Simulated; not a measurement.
# Al2MgC2O6, a composed functional: a self-consistent calculation at fixed positions

Program: an electronic-structure code (development build), plane waves with its own PAW datasets. The cell is a known structure type with other elements put in, at an estimated volume. It was generated, and needn't be a real material.

## Input

Lengths are in Å, energies in eV and positions fractional. Keys for the starting density, mixing and convergence are left out.

```yaml
crystal:
  lattice:
    - [2.376201, 4.115699, 0.0]
    - [-2.376201, 4.115699, 0.0]
    - [0.0, -2.743796, 5.259735]
  atoms:
    - { symbol: Al, position: [0.20144, 0.20144, 0.60432] }
    - { symbol: Al, position: [0.79856, 0.79856, 0.39568] }
    - { symbol: Mg, position: [0.0, 0.0, 0.0] }
    - { symbol: C, position: [0.59049, 0.59049, 0.77147] }
    - { symbol: C, position: [0.40951, 0.40951, 0.22853] }
    - { symbol: O, position: [0.79945, 0.29894, 0.76823] }
    - { symbol: O, position: [0.66984, 0.79945, 0.76823] }
    - { symbol: O, position: [0.29894, 0.66984, 0.76823] }
    - { symbol: O, position: [0.20055, 0.70106, 0.23177] }
    - { symbol: O, position: [0.33016, 0.20055, 0.23177] }
    - { symbol: O, position: [0.70106, 0.33016, 0.23177] }
kpoints:
  mp_grid: { grid: [5, 5, 4], shift: [0.5, 0.5, 0.5] }
magnetization:
  spin_polarized: false
scf:
  occupations: { method: fermi_dirac }
  lower_state_search: "off"
hamiltonian:
  pseudopotentials: { kind: paw }
  xc: { exchange: r2scan, correlation: pbesol }
basis:
  ecutwfc: 500
```

## Result

- Free energy: -6933.8621 eV per cell, -630.3511 eV per atom (its zero depends on the PAW datasets)
- Energy extrapolated to zero smearing: -6933.8579 eV per cell
- Valence electrons: 60
- k-points at the start of the run: 50
- Spin: not polarised

Electrons near each atom are the smooth valence density's integral over a sphere (radii in Å: Al 1.40, Mg 1.40, C 1.06, O 0.95). The spheres may overlap, only waves up to 11 Å⁻¹ are summed, and the values aren't ionic charges.

| Atom | Electrons |
|---|---|
| Al 1 | 2.03 |
| Al 2 | 2.03 |
| Mg 3 | 10.08 |
| C 4 | 6.66 |
| C 5 | 6.66 |
| O 6 | 6.16 |
| O 7 | 6.16 |
| O 8 | 6.16 |
| O 9 | 6.16 |
| O 10 | 6.16 |
| O 11 | 6.16 |

Long-wave Fourier components of the smooth valence density, as its integral over the cell times exp(-iG·r), in electrons:

| h k l | d, Å | Re | Im |
|---|---|---|---|
| 0 0 1 | 5.260 | 10.4 | 0.00 |
| 1 1 -1 | 3.982 | -0.57 | 0.00 |
| 0 1 0 | 3.982 | -0.58 | 0.00 |
| 1 0 0 | 3.982 | -0.58 | 0.00 |
| 0 1 -1 | 3.649 | 16.2 | 0.00 |
| 1 1 0 | 3.649 | 16.2 | 0.00 |
| 1 0 -1 | 3.649 | 16.2 | 0.00 |
| 0 1 1 | 2.848 | -3.45 | 0.00 |
| 1 1 -2 | 2.848 | -3.45 | 0.00 |
| 1 0 1 | 2.848 | -3.45 | 0.00 |
| 0 0 2 | 2.630 | -20.3 | 0.00 |
| 1 1 1 | 2.504 | 15.4 | 0.00 |
| 0 1 -2 | 2.504 | 15.4 | 0.00 |
| 1 0 -2 | 2.504 | 15.4 | 0.00 |

This state isn't known to be the ground state.
